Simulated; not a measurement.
# Ca8, a composed functional: a self-consistent calculation at fixed positions

Program: an electronic-structure code (development build), plane waves with its own PAW datasets. The cell is strained, with displaced atoms. It was generated, and needn't be a real material.

## Input

Lengths are in Å, energies in eV and positions fractional. Keys for the starting density, mixing and convergence are left out.

```yaml
crystal:
  lattice:
    - [-6.531121, 2.184673, 2.178298]
    - [4.350675, -0.015831, 4.362207]
    - [-0.016082, 8.706027, -0.01558]
  atoms:
    - { symbol: Ca, position: [0.995835, 0.000941, 0.003033] }
    - { symbol: Ca, position: [0.99693, 0.008551, 0.494566] }
    - { symbol: Ca, position: [0.010437, 0.483526, 0.249308] }
    - { symbol: Ca, position: [0.500345, 0.736171, 0.376747] }
    - { symbol: Ca, position: [0.999703, 0.4926, 0.735555] }
    - { symbol: Ca, position: [0.493609, 0.262098, 0.120838] }
    - { symbol: Ca, position: [0.522127, 0.753365, 0.85989] }
    - { symbol: Ca, position: [0.480348, 0.248448, 0.628628] }
kpoints:
  mp_grid: { grid: [3, 3, 3], shift: [0.5, 0.5, 0.0] }
magnetization:
  spin_polarized: false
scf:
  occupations: { method: fermi_dirac }
  lower_state_search: "off"
hamiltonian:
  pseudopotentials: { kind: paw }
  xc: { exchange: pbe, correlation: lyp }
basis:
  ecutwfc: 420
```

## Result

- Free energy: -14542.9214 eV per cell, -1817.8652 eV per atom (its zero depends on the PAW datasets)
- Energy extrapolated to zero smearing: -14542.7429 eV per cell
- Valence electrons: 80
- k-points at the start of the run: 14
- Spin: not polarised

Electrons near each atom are the smooth valence density's integral over a sphere (radii in Å: Ca 1.40). The spheres may overlap, only waves up to 11 Å⁻¹ are summed, and the values aren't ionic charges.

| Atom | Electrons |
|---|---|
| Ca 1 | 8.37 |
| Ca 2 | 8.39 |
| Ca 3 | 8.37 |
| Ca 4 | 8.38 |
| Ca 5 | 8.37 |
| Ca 6 | 8.37 |
| Ca 7 | 8.37 |
| Ca 8 | 8.37 |

Long-wave Fourier components of the smooth valence density, as its integral over the cell times exp(-iG·r), in electrons:

| h k l | d, Å | Re | Im |
|---|---|---|---|
| 0 0 1 | 8.209 | -1.18 | 0.45 |
| 1 0 0 | 6.162 | 0.13 | -0.35 |
| 1 0 1 | 5.976 | -1.27 | 0.00 |
| 0 1 0 | 5.517 | -1.03 | -1.71 |
| 1 -1 0 | 5.505 | 3.63 | 2.60 |
| 1 -1 1 | 4.937 | 1.53 | -1.46 |
| 0 1 1 | 4.918 | 0.04 | 0.20 |
| 0 1 -1 | 4.301 | 1.42 | -0.99 |
| 1 0 -1 | 4.290 | 0.49 | 2.12 |
| 1 -1 -1 | 4.278 | 0.09 | -0.90 |
| 1 0 2 | 4.105 | -0.90 | -0.38 |
| 0 0 2 | 4.104 | -1.02 | -1.21 |
| 1 -1 2 | 3.564 | -0.05 | -0.53 |
| 0 1 2 | 3.546 | -0.10 | 0.84 |

This state isn't known to be the ground state.
